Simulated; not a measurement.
# Ni2V4Se8, a composed functional: a self-consistent calculation at fixed positions

Program: an electronic-structure code (development build), plane waves with its own PAW datasets. The cell is a slab in vacuum. It was generated, and needn't be a real material.

## Input

Lengths are in Å, energies in eV and positions fractional. Keys for the starting density, mixing and convergence are left out.

```yaml
crystal:
  lattice:
    - [3.56932, 0.0, 0.0]
    - [-1.675554, -3.055184, 0.0]
    - [0.0, 0.0, 38.89233908]
  atoms:
    - { symbol: Ni, position: [0.017598, 0.014595, 0.29661572] }
    - { symbol: Ni, position: [0.111117, 0.073587, 0.59478929] }
    - { symbol: V, position: [0.910775, 0.939609, 0.21855204] }
    - { symbol: V, position: [0.975165, 0.013401, 0.51528188] }
    - { symbol: V, position: [0.166675, 0.098336, 0.37392033] }
    - { symbol: V, position: [0.209381, 0.141181, 0.66903468] }
    - { symbol: Se, position: [0.743916, 0.34358, 0.48550093] }
    - { symbol: Se, position: [0.828236, 0.427479, 0.78144796] }
    - { symbol: Se, position: [0.382277, 0.709449, 0.40406459] }
    - { symbol: Se, position: [0.447705, 0.731202, 0.69851248] }
    - { symbol: Se, position: [0.701131, 0.35262, 0.32833747] }
    - { symbol: Se, position: [0.777914, 0.416013, 0.62581689] }
    - { symbol: Se, position: [0.346865, 0.692879, 0.26305051] }
    - { symbol: Se, position: [0.37714, 0.708041, 0.56103412] }
kpoints:
  mp_grid: { grid: [6, 6, 1], shift: [0.5, 0.5, 0.0] }
magnetization:
  spin_polarized: false
scf:
  occupations: { method: fermi_dirac, width: 0.057 }
  lower_state_search: "off"
hamiltonian:
  pseudopotentials: { kind: paw }
  xc: { exchange: { slater: 0.31, b88: 0.69 }, correlation: lyp }
efield:
  axis: 3
  dipole_correction: true
  amplitude: -0.101
basis:
  ecutwfc: 420
```

## Result

- Free energy: -66710.1265 eV per cell, -4765.0090 eV per atom (its zero depends on the PAW datasets)
- Energy extrapolated to zero smearing: -66710.0080 eV per cell
- Valence electrons: 216
- k-points at the start of the run: 18
- Spin: not polarised

Electrons near each atom are the smooth valence density's integral over a sphere (radii in Å: Ni 1.38, V 1.40, Se 1.40). The spheres may overlap, only waves up to 11 Å⁻¹ are summed, and the values aren't ionic charges.

| Atom | Electrons |
|---|---|
| Ni 1 | 17.99 |
| Ni 2 | 18.04 |
| V 3 | 11.71 |
| V 4 | 12.58 |
| V 5 | 12.56 |
| V 6 | 12.61 |
| Se 7 | 15.44 |
| Se 8 | 14.44 |
| Se 9 | 15.37 |
| Se 10 | 15.32 |
| Se 11 | 15.30 |
| Se 12 | 15.33 |
| Se 13 | 15.24 |
| Se 14 | 15.26 |

Long-wave Fourier components of the smooth valence density, as its integral over the cell times exp(-iG·r), in electrons:

| h k l | d, Å | Re | Im |
|---|---|---|---|
| 0 0 1 | 38.892 | -112 | -8.86 |
| 0 0 2 | 19.446 | -33.6 | -8.97 |
| 0 0 3 | 12.964 | 36.9 | 33.9 |
| 0 0 4 | 9.723 | 8.08 | -27.8 |
| 0 0 5 | 7.779 | -0.38 | -1.11 |
| 0 0 6 | 6.482 | -3.31 | 7.95 |
| 0 0 7 | 5.556 | -11.2 | 10.6 |
| 0 0 8 | 4.862 | 2.89 | -11.1 |
| 0 0 9 | 4.321 | -10.6 | -13.3 |
| 0 0 10 | 3.889 | 49.8 | 21.5 |
| 0 0 11 | 3.536 | -43.9 | -5.18 |
| 0 0 12 | 3.241 | -6.92 | 1.00 |
| 1 0 0 | 3.130 | 16.6 | -5.89 |
| 1 0 1 | 3.119 | -8.36 | 2.98 |

This state isn't known to be the ground state.
